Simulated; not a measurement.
# Ge4Co2, r2SCAN +U: a self-consistent calculation at fixed positions

Program: an electronic-structure code (development build), plane waves with its own PAW datasets. The cell is a known structure type with other elements put in, at an estimated volume. It was generated, and needn't be a real material.

## Input

Lengths are in Å, energies in eV and positions fractional. Keys for the starting density, mixing and convergence are left out.

```yaml
crystal:
  lattice:
    - [-2.876305, 2.876305, 2.562968]
    - [2.876305, -2.876305, 2.562968]
    - [2.876305, 2.876305, -2.562968]
  atoms:
    - { symbol: Ge, position: [0.665, 0.165, 0.83] }
    - { symbol: Ge, position: [0.165, 0.335, 0.5] }
    - { symbol: Ge, position: [0.335, 0.835, 0.17] }
    - { symbol: Ge, position: [0.835, 0.665, 0.5] }
    - { symbol: Co, position: [0.25, 0.25, 0.0] }
    - { symbol: Co, position: [0.75, 0.75, 0.0] }
kpoints:
  mp_grid: { grid: [5, 5, 5], shift: [0.0, 0.0, 0.0] }
magnetization:
  spin_polarized: false
scf:
  occupations: { method: methfessel_paxton, width: 0.0163 }
  lower_state_search: "off"
hamiltonian:
  pseudopotentials: { kind: paw }
  xc: r2scan
  hubbard:
    projectors: all-electron-ortho-atomic
    sites: [{ species: Co, l: d, u_eff: 2.14 }]
basis:
  ecutwfc: 500
```

## Result

- Free energy: -27470.9927 eV per cell, -4578.4988 eV per atom (its zero depends on the PAW datasets)
- Energy extrapolated to zero smearing: -27470.9927 eV per cell
- Valence electrons: 90
- k-points at the start of the run: 18
- Spin: not polarised

Electrons near each atom are the smooth valence density's integral over a sphere (radii in Å: Ge 1.40, Co 1.39). The spheres may overlap, only waves up to 11 Å⁻¹ are summed, and the values aren't ionic charges.

| Atom | Electrons |
|---|---|
| Ge 1 | 13.08 |
| Ge 2 | 13.08 |
| Ge 3 | 13.08 |
| Ge 4 | 13.08 |
| Co 5 | 17.20 |
| Co 6 | 17.20 |

Eigenvalues of the Hubbard occupation matrices (for one spin):

- Co 5 3d: 0.74 0.79 0.83 0.83 0.84
- Co 6 3d: 0.74 0.79 0.83 0.83 0.84

Long-wave Fourier components of the smooth valence density, as the integral over the cell of the density times exp(-iG·r), in electrons:

| h k l | d, Å | Re | Im |
|---|---|---|---|
| 0 0 1 | 4.068 | 17.1 | 0.00 |
| 1 -1 0 | 4.068 | 17.1 | 0.00 |
| 1 -1 1 | 2.876 | 6.74 | 0.00 |
| 1 -1 -1 | 2.876 | 6.74 | 0.00 |
| 1 1 -1 | 2.563 | 11.8 | 0.00 |
| 0 1 1 | 2.299 | 24.5 | 0.00 |
| 0 1 -2 | 2.299 | -24.5 | 0.00 |
| 1 0 1 | 2.299 | -24.5 | 0.00 |
| 1 0 -2 | 2.299 | 24.5 | 0.00 |
| 1 -2 0 | 2.299 | -24.5 | 0.00 |
| 1 -2 1 | 2.299 | 24.5 | 0.00 |
| 2 -1 0 | 2.299 | 24.5 | 0.00 |
| 2 -1 -1 | 2.299 | -24.5 | 0.00 |
| 0 2 -1 | 2.168 | -28.7 | 0.00 |

This state isn't known to be the ground state. Spin polarisation was switched off, and a magnetic state may lie much lower.
